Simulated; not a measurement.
# HoNi5, PBE +U: a self-consistent calculation at fixed positions

Program: an electronic-structure code (development build), plane waves with its own PAW datasets. The cell matches entry 1537728 of the Crystallography Open Database, at 1.017 times its volume per atom.

## Input

Lengths are in Å, energies in eV and positions fractional. Keys for the starting density, mixing and convergence are left out.

```yaml
crystal:
  lattice:
    - [4.89450285, 0.0, 0.0]
    - [-2.44725143, 4.23876819, 0.0]
    - [0.0, 0.0, 3.98841141]
  atoms:
    - { symbol: Ho, position: [0.0, 0.0, 0.0], spin: 4.0 }
    - { symbol: Ni, position: [0.3333, 0.6667, 0.0], spin: 2.0 }
    - { symbol: Ni, position: [0.6666, 0.3333, 0.0], spin: 2.0 }
    - { symbol: Ni, position: [0.5, 0.0, 0.5], spin: 2.0 }
    - { symbol: Ni, position: [0.5, 0.5, 0.5], spin: 2.0 }
    - { symbol: Ni, position: [0.0, 0.5, 0.5], spin: 2.0 }
kpoints:
  mp_grid: { grid: [4, 4, 5], shift: [0.0, 0.0, 0.0] }
magnetization:
  spin_polarized: true
scf:
  occupations: { method: fermi_dirac }
hamiltonian:
  pseudopotentials: { kind: paw }
  xc: pbe
  hubbard:
    projectors: all-electron-ortho-atomic
    sites:
      - { species: Ho, l: f, u_eff: 5.11 }
      - { species: Ni, l: d, u_eff: 5.87 }
basis:
  ecutwfc: 420
```

## Result

- Free energy: -40506.8033 eV per cell, -6751.1339 eV per atom (its zero depends on the PAW datasets)
- Energy extrapolated to zero smearing: -40506.7444 eV per cell
- Valence electrons: 111
- k-points at the start of the run: 42 (the crystal's symmetry wasn't imposed)
- Spin: collinear
- Total spin moment of the cell: about 0.1 μB

Electrons near each atom are the smooth valence density's integral over a sphere (radii in Å: Ho 1.40, Ni 1.38). The spheres may overlap, only waves up to 11 Å⁻¹ are summed, and the values aren't ionic charges. The spin moments are the program's own, from other spheres that don't overlap.

| Atom | Electrons | Spin moment, μB |
|---|---|---|
| Ho 1 | 18.84 | 4.14 |
| Ni 2 | 17.89 | -0.89 |
| Ni 3 | 17.89 | -0.89 |
| Ni 4 | 17.87 | -0.88 |
| Ni 5 | 17.87 | -0.88 |
| Ni 6 | 17.87 | -0.88 |

Long-wave Fourier components of the smooth valence density, as its integral over the cell times exp(-iG·r), in electrons:

| h k l | d, Å | Re | Im |
|---|---|---|---|
| 0 1 0 | 4.239 | -14.7 | 0.00 |
| 1 -1 0 | 4.239 | -14.8 | 0.00 |
| 1 0 0 | 4.239 | -14.8 | 0.00 |
| 0 0 1 | 3.988 | 0.60 | 0.00 |
| 0 1 1 | 2.905 | 13.1 | 0.00 |
| 0 1 -1 | 2.905 | 13.1 | 0.00 |
| 1 -1 1 | 2.905 | 13.1 | 0.00 |
| 1 -1 -1 | 2.905 | 13.1 | 0.00 |
| 1 0 1 | 2.905 | 13.1 | 0.00 |
| 1 0 -1 | 2.905 | 13.1 | 0.00 |
| 1 -2 0 | 2.447 | 23.4 | 0.01 |
| 1 1 0 | 2.447 | 23.4 | 0.01 |
| 2 -1 0 | 2.447 | 23.4 | 0.02 |
| 0 2 0 | 2.119 | 31.7 | 0.00 |

A later search on this cell and these settings reached a lower state, so the state above isn't the ground state. An open f shell has many self-consistent states, and a run often ends in a higher one.
